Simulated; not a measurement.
# Pr2V2C4, r2SCAN: a self-consistent calculation at fixed positions

Program: an electronic-structure code (development build), plane waves with its own PAW datasets. The cell is a known structure type with other elements put in, at an estimated volume. It was generated, and needn't be a real material.

## Input

Lengths are in Å, energies in eV and positions fractional. Keys for the starting density, mixing and convergence are left out.

```yaml
crystal:
  lattice:
    - [3.813415, 0.0, 0.0]
    - [1.9067075, -7.91152567, 0.0]
    - [0.0, 0.0, -3.74224158]
  atoms:
    - { symbol: Pr, position: [0.1035, 0.793, 0.75], spin: 2.0 }
    - { symbol: Pr, position: [0.8965, 0.207, 0.25], spin: 2.0 }
    - { symbol: V, position: [0.7503, 0.4994, 0.75], spin: 2.0 }
    - { symbol: V, position: [0.2497, 0.5006, 0.25], spin: 2.0 }
    - { symbol: C, position: [0.461, 0.078, 0.75] }
    - { symbol: C, position: [0.539, 0.922, 0.25] }
    - { symbol: C, position: [0.319, 0.362, 0.75] }
    - { symbol: C, position: [0.681, 0.638, 0.25] }
kpoints:
  mp_grid: { grid: [5, 3, 5], shift: [0.0, 0.5, 0.5] }
magnetization:
  spin_polarized: true
scf:
  occupations: { method: fermi_dirac }
hamiltonian:
  pseudopotentials: { kind: paw }
  xc: r2scan
basis:
  ecutwfc: 500
```

## Result

- Free energy: -20734.7606 eV per cell, -2591.8451 eV per atom (its zero depends on the PAW datasets)
- Energy extrapolated to zero smearing: -20734.6687 eV per cell
- Valence electrons: 68
- k-points at the start of the run: 24
- Spin: collinear
- Total spin moment of the cell: about 3.9 μB

Electrons near each atom are the smooth valence density's integral over a sphere (radii in Å: Pr 1.40, V 1.40, C 1.06). The spheres may overlap, only waves up to 11 Å⁻¹ are summed, and the values aren't ionic charges. The spin moments are the program's own, from other spheres that don't overlap.

| Atom | Electrons | Spin moment, μB |
|---|---|---|
| Pr 1 | 10.47 | 2.02 |
| Pr 2 | 10.47 | 2.02 |
| V 3 | 12.69 | -0.15 |
| V 4 | 12.69 | -0.15 |
| C 5 | 3.31 | -0.03 |
| C 6 | 3.31 | -0.03 |
| C 7 | 3.67 | 0.00 |
| C 8 | 3.67 | 0.00 |

Long-wave Fourier components of the smooth valence density, as its integral over the cell times exp(-iG·r), in electrons:

| h k l | d, Å | Re | Im |
|---|---|---|---|
| 0 1 0 | 7.912 | -16.4 | 0.00 |
| 0 2 0 | 3.956 | 8.88 | 0.00 |
| 1 0 0 | 3.707 | 3.84 | 0.00 |
| 1 1 0 | 3.707 | 3.84 | 0.00 |
| 0 1 1 | 3.383 | -6.02 | 0.00 |
| 0 1 -1 | 3.383 | 6.02 | 0.00 |
| 1 2 0 | 3.090 | -3.21 | 0.00 |
| 1 -1 0 | 3.090 | -3.21 | 0.00 |
| 0 2 1 | 2.719 | -5.69 | 0.00 |
| 0 2 -1 | 2.719 | 5.69 | 0.00 |
| 0 3 0 | 2.637 | -17.8 | 0.00 |
| 1 0 1 | 2.634 | -4.96 | 0.00 |
| 1 0 -1 | 2.634 | 4.96 | 0.00 |
| 1 1 1 | 2.634 | 4.96 | 0.00 |

This state isn't known to be the ground state. An open f shell has many self-consistent states, and a run often ends in a higher one.
